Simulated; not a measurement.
# LaCuSi3, a composed functional: a self-consistent calculation at fixed positions

Program: an electronic-structure code (development build), plane waves with its own PAW datasets. The cell is a known structure type with other elements put in, then strained and with its atoms displaced. It was generated, and needn't be a real material.

## Input

Lengths are in Å, energies in eV and positions fractional. Keys for the starting density, mixing and convergence are left out.

```yaml
crystal:
  lattice:
    - [-0.116872, 4.273706, -0.067705]
    - [4.04404, -0.116872, 0.044516]
    - [1.909296, 2.160985, -5.166582]
  atoms:
    - { symbol: La, position: [0.118808, 0.114563, 0.709157], spin: 0.0 }
    - { symbol: Cu, position: [0.552812, 0.556407, 0.938526], spin: 1.0 }
    - { symbol: Si, position: [0.880082, 0.38689, 0.214759], spin: 0.0 }
    - { symbol: Si, position: [0.344993, 0.903387, 0.191342], spin: 0.0 }
    - { symbol: Si, position: [0.749058, 0.680608, 0.495731], spin: 0.0 }
kpoints:
  mp_grid: { grid: [3, 3, 2], shift: [0, 0, 0] }
magnetization:
  spin_polarized: true
scf:
  occupations: { method: fermi_dirac }
hamiltonian:
  pseudopotentials: { kind: paw }
  xc:
    exchange: pbe
    correlation: pbe
    exx: { coeff: 0.108, omega: 0.316 }
basis:
  ecutwfc: 420
```

## Result

The hybrid ran on the mesh above. Its free energy and density were then corrected to a 5×5×4 mesh, by adding the change that a PBE run showed between the two meshes.

- Free energy: -14785.9783 eV per cell, -2957.1957 eV per atom (its zero depends on the PAW datasets)
- Valence electrons: 42
- k-points at the start of the run: 10
- Spin: collinear, with every site's spin moment under 0.01 μB

Electrons near each atom are the smooth valence density's integral over a sphere (radii in Å: La 1.40, Cu 1.40, Si 1.40). The spheres may overlap, only waves up to 11 Å⁻¹ are summed, and the values aren't ionic charges.

| Atom | Electrons |
|---|---|
| La 1 | 8.27 |
| Cu 2 | 18.94 |
| Si 3 | 3.44 |
| Si 4 | 3.37 |
| Si 5 | 3.63 |

Long-wave Fourier components of the smooth valence density, as its integral over the cell times exp(-iG·r), in electrons:

| h k l | d, Å | Re | Im |
|---|---|---|---|
| 0 0 1 | 5.152 | 12.9 | 8.69 |
| 1 0 1 | 3.986 | -13.6 | 1.73 |
| 1 0 0 | 3.900 | -10.7 | 2.97 |
| 0 1 0 | 3.786 | -11.4 | 3.40 |
| 0 1 1 | 3.735 | -12.6 | 2.90 |
| 1 -1 0 | 3.018 | 17.5 | -0.74 |
| 1 1 1 | 2.855 | 16.0 | -2.98 |
| 1 0 2 | 2.717 | -16.2 | -4.38 |
| 1 -1 1 | 2.647 | 10.6 | 9.92 |
| 0 1 -1 | 2.643 | -12.2 | 6.93 |
| 1 0 -1 | 2.636 | -12.8 | 6.70 |
| 0 1 2 | 2.591 | -15.4 | -4.37 |
| 0 0 2 | 2.576 | 6.81 | 7.43 |
| 1 -1 -1 | 2.563 | 11.2 | -8.44 |

This state isn't known to be the ground state.
